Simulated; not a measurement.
# YSbNi, PBEsol +U: a self-consistent calculation at fixed positions

Program: an electronic-structure code (development build), plane waves with its own PAW datasets. The cell matches entry 1523479 of the Crystallography Open Database, at 1.018 times its volume per atom.

## Input

Lengths are in Å, energies in eV and positions fractional. Keys for the starting density, mixing and convergence are left out.

```yaml
crystal:
  lattice:
    - [0.0, 3.174691, 3.174691]
    - [3.174691, 0.0, 3.174691]
    - [3.174691, 3.174691, 0.0]
  atoms:
    - { symbol: "Y", position: [0.5, 0.5, 0.5] }
    - { symbol: Sb, position: [0.0, 0.0, 0.0] }
    - { symbol: Ni, position: [0.25, 0.25, 0.25] }
kpoints:
  mp_grid: { grid: [5, 5, 5], shift: [0.0, 0.0, 0.0] }
magnetization:
  spin_polarized: false
scf:
  occupations: { method: fermi_dirac }
  lower_state_search: "off"
hamiltonian:
  pseudopotentials: { kind: paw }
  xc: pbesol
  hubbard:
    projectors: all-electron-ortho-atomic
    sites: [{ species: Ni, l: d, u_eff: 4.4 }]
basis:
  ecutwfc: 420
```

## Result

- Free energy: -16009.0152 eV per cell, -5336.3384 eV per atom (its zero depends on the PAW datasets)
- Energy extrapolated to zero smearing: -16009.0096 eV per cell
- Valence electrons: 44
- k-points at the start of the run: 10
- Spin: not polarised

Electrons near each atom are the smooth valence density's integral over a sphere (radii in Å: Y 1.40, Sb 1.40, Ni 1.38). The spheres may overlap, only waves up to 11 Å⁻¹ are summed, and the values aren't ionic charges.

| Atom | Electrons |
|---|---|
| Y 1 | 8.97 |
| Sb 2 | 13.25 |
| Ni 3 | 17.86 |

Eigenvalues of the Hubbard occupation matrices (for one spin):

- Ni 3 3d: 0.91 0.91 0.91 0.91 0.91

Long-wave Fourier components of the smooth valence density, as its integral over the cell times exp(-iG·r), in electrons:

| h k l | d, Å | Re | Im |
|---|---|---|---|
| 0 0 1 | 3.666 | 3.89 | -14.9 |
| 0 1 0 | 3.666 | 3.89 | -14.9 |
| 1 0 0 | 3.666 | 3.89 | -14.9 |
| 1 1 1 | 3.666 | 3.89 | 14.9 |
| 0 1 1 | 3.175 | 0.79 | 0.00 |
| 1 0 1 | 3.175 | 0.79 | 0.00 |
| 1 1 0 | 3.175 | 0.79 | 0.00 |
| 0 1 -1 | 2.245 | 21.7 | 0.00 |
| 1 0 -1 | 2.245 | 21.7 | 0.00 |
| 1 1 2 | 2.245 | 21.7 | 0.00 |
| 1 -1 0 | 2.245 | 21.7 | 0.00 |
| 1 2 1 | 2.245 | 21.7 | 0.00 |
| 2 1 1 | 2.245 | 21.7 | 0.00 |
| 0 1 2 | 1.914 | 2.91 | 10.1 |

This state isn't known to be the ground state.
